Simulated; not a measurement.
# TlClO4, r2SCAN: a self-consistent calculation at fixed positions

Program: an electronic-structure code (development build), plane waves with its own PAW datasets. The cell is strained, with displaced atoms. It was generated, and needn't be a real material.

## Input

Lengths are in Å, energies in eV and positions fractional. Keys for the starting density, mixing and convergence are left out.

```yaml
crystal:
  lattice:
    - [-0.073187, 3.87573, 3.954779]
    - [3.808549, 0.058549, 3.823043]
    - [3.818491, 3.753936, 0.048607]
  atoms:
    - { symbol: Tl, position: [0.535093, 0.500422, 0.481828] }
    - { symbol: Cl, position: [0.997498, 0.979978, 0.990262] }
    - { symbol: O, position: [0.09686, 0.142233, 0.117515] }
    - { symbol: O, position: [0.62002, 0.121774, 0.120108] }
    - { symbol: O, position: [0.145211, 0.125178, 0.606868] }
    - { symbol: O, position: [0.133731, 0.609789, 0.108451] }
kpoints:
  mp_grid: { grid: [4, 4, 4], shift: [0.0, 0.0, 0.5] }
magnetization:
  spin_polarized: false
scf:
  occupations: { method: fermi_dirac }
  lower_state_search: "off"
hamiltonian:
  pseudopotentials: { kind: paw }
  xc: r2scan
basis:
  ecutwfc: 500
```

## Result

- Free energy: -14804.3638 eV per cell, -2467.3940 eV per atom (its zero depends on the PAW datasets)
- Energy extrapolated to zero smearing: -14804.3638 eV per cell
- Valence electrons: 44
- k-points at the start of the run: 32
- Spin: not polarised

Electrons near each atom are the smooth valence density's integral over a sphere (radii in Å: Tl 1.40, Cl 1.28, O 0.95). The spheres may overlap, only waves up to 11 Å⁻¹ are summed, and the values aren't ionic charges.

| Atom | Electrons |
|---|---|
| Tl 1 | 11.08 |
| Cl 2 | 7.49 |
| O 3 | 5.50 |
| O 4 | 5.50 |
| O 5 | 5.53 |
| O 6 | 5.61 |

Long-wave Fourier components of the smooth valence density, as its integral over the cell times exp(-iG·r), in electrons:

| h k l | d, Å | Re | Im |
|---|---|---|---|
| 1 0 0 | 4.551 | 2.64 | -5.36 |
| 1 1 1 | 4.438 | 2.14 | 9.60 |
| 0 0 1 | 4.362 | 2.89 | -7.88 |
| 0 1 0 | 4.348 | 1.94 | -7.48 |
| 1 1 0 | 3.861 | 11.7 | -1.37 |
| 0 1 1 | 3.849 | 11.0 | 1.52 |
| 1 0 1 | 3.782 | 13.6 | -0.46 |
| 2 1 1 | 2.767 | 8.61 | -3.35 |
| 1 0 -1 | 2.755 | 8.39 | -1.30 |
| 1 -1 0 | 2.719 | 8.27 | -0.43 |
| 1 2 1 | 2.698 | 8.38 | -0.49 |
| 1 1 2 | 2.677 | 8.29 | 1.07 |
| 0 1 -1 | 2.641 | 8.18 | -0.68 |
| 2 1 0 | 2.371 | -7.49 | -2.74 |

This state isn't known to be the ground state.
